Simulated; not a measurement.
# Be8B2, PBE: a self-consistent calculation at fixed positions

Program: an electronic-structure code (development build), plane waves with its own PAW datasets. The cell matches entry 1511458 of the Crystallography Open Database, at 1.041 times its volume per atom.

## Input

Lengths are in Å, energies in eV and positions fractional. Keys for the starting density, mixing and convergence are left out.

```yaml
crystal:
  lattice:
    - [3.414493, 0.0, 0.0]
    - [0.0, 3.414493, 0.0]
    - [0.0, 0.0, 7.145199]
  atoms:
    - { symbol: Be, position: [0.0, 0.0, 0.0] }
    - { symbol: Be, position: [0.5, 0.5, 0.0] }
    - { symbol: Be, position: [0.0, 0.5, 0.481] }
    - { symbol: Be, position: [0.5, 0.0, 0.519] }
    - { symbol: B, position: [0.0, 0.5, 0.169] }
    - { symbol: B, position: [0.5, 0.0, 0.831] }
    - { symbol: Be, position: [0.0, 0.0, 0.304] }
    - { symbol: Be, position: [0.5, 0.5, 0.304] }
    - { symbol: Be, position: [0.5, 0.5, 0.696] }
    - { symbol: Be, position: [0.0, 0.0, 0.696] }
kpoints:
  mp_grid: { grid: [5, 5, 3], shift: [0.0, 0.0, 0.5] }
magnetization:
  spin_polarized: false
scf:
  occupations: { method: fermi_dirac, width: 0.0227 }
  lower_state_search: "off"
hamiltonian:
  pseudopotentials: { kind: paw }
  xc: pbe
basis:
  ecutwfc: 420
```

## Result

- Free energy: -1054.0559 eV per cell, -105.4056 eV per atom (its zero depends on the PAW datasets)
- Energy extrapolated to zero smearing: -1054.0547 eV per cell
- Valence electrons: 22
- k-points at the start of the run: 12
- Spin: not polarised

Electrons near each atom are the smooth valence density's integral over a sphere (radii in Å: Be 1.31, B 1.15). The spheres may overlap, only waves up to 11 Å⁻¹ are summed, and the values aren't ionic charges.

| Atom | Electrons |
|---|---|
| Be 1 | 2.26 |
| Be 2 | 2.26 |
| Be 3 | 2.38 |
| Be 4 | 2.38 |
| B 5 | 3.08 |
| B 6 | 3.08 |
| Be 7 | 2.46 |
| Be 8 | 2.46 |
| Be 9 | 2.46 |
| Be 10 | 2.46 |

Long-wave Fourier components of the smooth valence density, as its integral over the cell times exp(-iG·r), in electrons:

| h k l | d, Å | Re | Im |
|---|---|---|---|
| 0 0 1 | 7.145 | 0.42 | 0.00 |
| 0 0 2 | 3.573 | -1.22 | 0.00 |
| 0 1 1 | 3.081 | 0.00 | 2.80 |
| 0 1 -1 | 3.081 | 0.00 | -2.80 |
| 1 0 1 | 3.081 | 0.00 | -2.80 |
| 1 0 -1 | 3.081 | 0.00 | 2.80 |
| 0 1 2 | 2.468 | 0.00 | 1.56 |
| 0 1 -2 | 2.468 | 0.00 | -1.56 |
| 1 0 2 | 2.468 | 0.00 | -1.56 |
| 1 0 -2 | 2.468 | 0.00 | 1.56 |
| 1 1 0 | 2.414 | -0.75 | 0.00 |
| 1 -1 0 | 2.414 | -0.75 | 0.00 |
| 0 0 3 | 2.382 | -1.03 | 0.00 |
| 1 1 1 | 2.287 | -0.23 | 0.00 |

This state isn't known to be the ground state.
